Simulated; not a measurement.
# Cr6Ga2, a composed functional: a self-consistent calculation at fixed positions

Program: an electronic-structure code (development build), plane waves with its own PAW datasets. The cell matches entry 1524415 of the Crystallography Open Database, at 1.016 times its volume per atom.

## Input

Lengths are in Å, energies in eV and positions fractional. Keys for the starting density, mixing and convergence are left out.

```yaml
crystal:
  lattice:
    - [4.677196, 0.0, 0.0]
    - [0.0, 4.677196, 0.0]
    - [0.0, 0.0, 4.677196]
  atoms:
    - { symbol: Cr, position: [0.25, 0.0, 0.5] }
    - { symbol: Cr, position: [0.5, 0.75, 0.0] }
    - { symbol: Cr, position: [0.75, 0.0, 0.5] }
    - { symbol: Cr, position: [0.5, 0.25, 0.0] }
    - { symbol: Cr, position: [0.0, 0.5, 0.75] }
    - { symbol: Cr, position: [0.0, 0.5, 0.25] }
    - { symbol: Ga, position: [0.0, 0.0, 0.0] }
    - { symbol: Ga, position: [0.5, 0.5, 0.5] }
kpoints:
  mp_grid: { grid: [2, 2, 2], shift: [0, 0, 0] }
magnetization:
  spin_polarized: false
scf:
  occupations: { method: gaussian, width: 0.0225 }
hamiltonian:
  pseudopotentials: { kind: paw }
  xc:
    exchange: pbe
    correlation: pbe
    exx: { coeff: 0.11, omega: 0.206 }
basis:
  ecutwfc: 420
```

## Result

The hybrid ran on the mesh above. Its free energy and density were then corrected to a 4×4×4 mesh, by adding the change that a PBE run showed between the two meshes.

- Free energy: -27826.8774 eV per cell, -3478.3597 eV per atom (its zero depends on the PAW datasets)
- Valence electrons: 110
- k-points at the start of the run: 4
- Spin: not polarised

Electrons near each atom are the smooth valence density's integral over a sphere (radii in Å: Cr 1.40, Ga 1.40). The spheres may overlap, only waves up to 11 Å⁻¹ are summed, and the values aren't ionic charges.

| Atom | Electrons |
|---|---|
| Cr 1 | 13.69 |
| Cr 2 | 13.69 |
| Cr 3 | 13.69 |
| Cr 4 | 13.69 |
| Cr 5 | 13.69 |
| Cr 6 | 13.69 |
| Ga 7 | 12.62 |
| Ga 8 | 12.62 |

Long-wave Fourier components of the smooth valence density, as its integral over the cell times exp(-iG·r), in electrons:

| h k l | d, Å | Re | Im |
|---|---|---|---|
| 0 1 1 | 3.307 | -0.81 | 0.00 |
| 0 1 -1 | 3.307 | -0.81 | 0.00 |
| 1 0 1 | 3.307 | -0.81 | 0.00 |
| 1 0 -1 | 3.307 | -0.81 | 0.00 |
| 1 1 0 | 3.307 | -0.81 | 0.00 |
| 1 -1 0 | 3.307 | -0.81 | 0.00 |
| 0 0 2 | 2.339 | 31.0 | 0.00 |
| 0 2 0 | 2.339 | 31.0 | 0.00 |
| 2 0 0 | 2.339 | 31.0 | 0.00 |
| 0 1 2 | 2.092 | 27.3 | 0.00 |
| 0 1 -2 | 2.092 | 27.3 | 0.00 |
| 0 2 1 | 2.092 | -27.3 | 0.00 |
| 0 2 -1 | 2.092 | -27.3 | 0.00 |
| 1 0 2 | 2.092 | -27.3 | 0.00 |

This state isn't known to be the ground state.
